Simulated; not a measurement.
# Lu2V2O8, a composed functional: a self-consistent calculation at fixed positions

Program: an electronic-structure code (development build), plane waves with its own PAW datasets. The cell matches entry 9013522 of the Crystallography Open Database, at 1.003 times its volume per atom.

## Input

Lengths are in Å, energies in eV and positions fractional. Keys for the starting density, mixing and convergence are left out.

```yaml
crystal:
  lattice:
    - [-3.51941276, 3.51941276, 3.13184839]
    - [3.51941276, -3.51941276, 3.13184839]
    - [3.51941276, 3.51941276, -3.13184839]
  atoms:
    - { symbol: Lu, position: [0.875, 0.125, 0.75] }
    - { symbol: Lu, position: [0.125, 0.875, 0.25] }
    - { symbol: V, position: [0.625, 0.375, 0.25] }
    - { symbol: V, position: [0.375, 0.625, 0.75] }
    - { symbol: O, position: [0.6442, 0.2068, 0.4374] }
    - { symbol: O, position: [0.2068, 0.2694, 0.5626] }
    - { symbol: O, position: [0.2694, 0.2068, 0.0626] }
    - { symbol: O, position: [0.2068, 0.6442, 0.9374] }
    - { symbol: O, position: [0.3558, 0.7932, 0.5626] }
    - { symbol: O, position: [0.7932, 0.3558, 0.0626] }
    - { symbol: O, position: [0.7306, 0.7932, 0.9374] }
    - { symbol: O, position: [0.7932, 0.7306, 0.4374] }
kpoints:
  mp_grid: { grid: [4, 4, 4], shift: [0.5, 0.5, 0.5] }
magnetization:
  spin_polarized: false
scf:
  occupations: { method: fermi_dirac, width: 0.0548 }
  lower_state_search: "off"
hamiltonian:
  pseudopotentials: { kind: paw }
  xc: { exchange: slater, correlation: pbe }
basis:
  ecutwfc: 420
```

## Result

- Free energy: -38887.1940 eV per cell, -3240.5995 eV per atom (its zero depends on the PAW datasets)
- Energy extrapolated to zero smearing: -38887.1940 eV per cell
- Valence electrons: 124
- k-points at the start of the run: 11
- Spin: not polarised

Electrons near each atom are the smooth valence density's integral over a sphere (radii in Å: Lu 1.40, V 1.40, O 0.95). The spheres may overlap, only waves up to 11 Å⁻¹ are summed, and the values aren't ionic charges.

| Atom | Electrons |
|---|---|
| Lu 1 | 22.95 |
| Lu 2 | 22.95 |
| V 3 | 15.22 |
| V 4 | 15.22 |
| O 5 | 5.70 |
| O 6 | 5.70 |
| O 7 | 5.70 |
| O 8 | 5.70 |
| O 9 | 5.70 |
| O 10 | 5.70 |
| O 11 | 5.70 |
| O 12 | 5.70 |

Long-wave Fourier components of the smooth valence density, as its integral over the cell times exp(-iG·r), in electrons:

| h k l | d, Å | Re | Im |
|---|---|---|---|
| 0 1 0 | 4.679 | 12.5 | 0.00 |
| 0 1 -1 | 4.679 | -12.5 | 0.00 |
| 1 0 0 | 4.679 | 12.5 | 0.00 |
| 1 0 -1 | 4.679 | 12.5 | 0.00 |
| 1 -1 1 | 3.519 | -60.9 | 0.00 |
| 1 -1 -1 | 3.519 | 60.9 | 0.00 |
| 0 1 -2 | 2.813 | -2.86 | 0.00 |
| 1 0 1 | 2.813 | -2.86 | 0.00 |
| 0 1 1 | 2.813 | 2.86 | 0.00 |
| 1 0 -2 | 2.813 | -2.86 | 0.00 |
| 1 -2 0 | 2.813 | -2.86 | 0.00 |
| 1 -2 1 | 2.813 | -2.86 | 0.00 |
| 2 -1 0 | 2.813 | -2.86 | 0.00 |
| 2 -1 -1 | 2.813 | 2.86 | 0.00 |

This state isn't known to be the ground state.
